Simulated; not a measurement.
# Br6C2H2, HSE06: a self-consistent calculation at fixed positions

Program: an electronic-structure code (development build), plane waves with its own PAW datasets. The cell is strained, with displaced atoms. It was generated, and needn't be a real material.

## Input

Lengths are in Å, energies in eV and positions fractional. Keys for the starting density, mixing and convergence are left out.

```yaml
crystal:
  lattice:
    - [6.221008, 0.076726, 0.03714]
    - [-3.044057, 5.570427, -0.097994]
    - [0.042077, -0.103903, 6.927548]
  atoms:
    - { symbol: Br, position: [0.702032, 0.6298, 0.008871] }
    - { symbol: Br, position: [0.056885, 0.692214, 0.506666] }
    - { symbol: Br, position: [0.375312, 0.066413, 0.002967] }
    - { symbol: Br, position: [0.31546, 0.353591, 0.49668] }
    - { symbol: Br, position: [0.940769, 0.304541, 0.9766] }
    - { symbol: Br, position: [0.624165, 0.931397, 0.511664] }
    - { symbol: C, position: [0.681381, 0.356464, 0.066492] }
    - { symbol: C, position: [0.337305, 0.662333, 0.574787] }
    - { symbol: H, position: [0.674902, 0.337956, 0.221092] }
    - { symbol: H, position: [0.32903, 0.662905, 0.713512] }
kpoints:
  mp_grid: { grid: [2, 2, 2], shift: [0, 0, 0] }
magnetization:
  spin_polarized: false
scf:
  occupations: { method: methfessel_paxton, width: 0.2458 }
hamiltonian:
  pseudopotentials: { kind: paw }
  xc: hse06
basis:
  ecutwfc: 420
```

## Result

The hybrid ran on the mesh above. Its free energy and density were then corrected to a 4×3×3 mesh, by adding the change that a PBE run showed between the two meshes.

- Free energy: -17242.3774 eV per cell, -1724.2377 eV per atom (its zero depends on the PAW datasets)
- Valence electrons: 52
- k-points at the start of the run: 8
- Spin: not polarised

Electrons near each atom are the smooth valence density's integral over a sphere (radii in Å: Br 1.40, C 1.06, H 0.66). The spheres may overlap, only waves up to 11 Å⁻¹ are summed, and the values aren't ionic charges.

| Atom | Electrons |
|---|---|
| Br 1 | 6.45 |
| Br 2 | 6.22 |
| Br 3 | 6.17 |
| Br 4 | 6.15 |
| Br 5 | 6.25 |
| Br 6 | 6.27 |
| C 7 | 4.31 |
| C 8 | 4.27 |
| H 9 | 0.90 |
| H 10 | 1.07 |

Long-wave Fourier components of the smooth valence density, as its integral over the cell times exp(-iG·r), in electrons:

| h k l | d, Å | Re | Im |
|---|---|---|---|
| 0 0 1 | 6.925 | 0.00 | 1.13 |
| 0 1 0 | 5.606 | -5.49 | -0.14 |
| 1 0 0 | 5.496 | -5.17 | 0.39 |
| 1 -1 0 | 5.383 | -4.67 | -1.03 |
| 0 1 -1 | 4.421 | 2.48 | -10.3 |
| 1 0 -1 | 4.312 | -2.49 | 9.66 |
| 1 -1 1 | 4.302 | -4.66 | -10.7 |
| 1 0 1 | 4.298 | 3.79 | 10.7 |
| 0 1 1 | 4.296 | -3.35 | -9.62 |
| 1 -1 -1 | 4.199 | 3.84 | -8.45 |
| 0 0 2 | 3.462 | 22.5 | -4.93 |
| 1 1 0 | 3.238 | -3.20 | -0.64 |
| 1 -2 0 | 3.169 | -2.07 | 1.18 |
| 2 -1 0 | 3.110 | -2.00 | -0.32 |

This state isn't known to be the ground state.
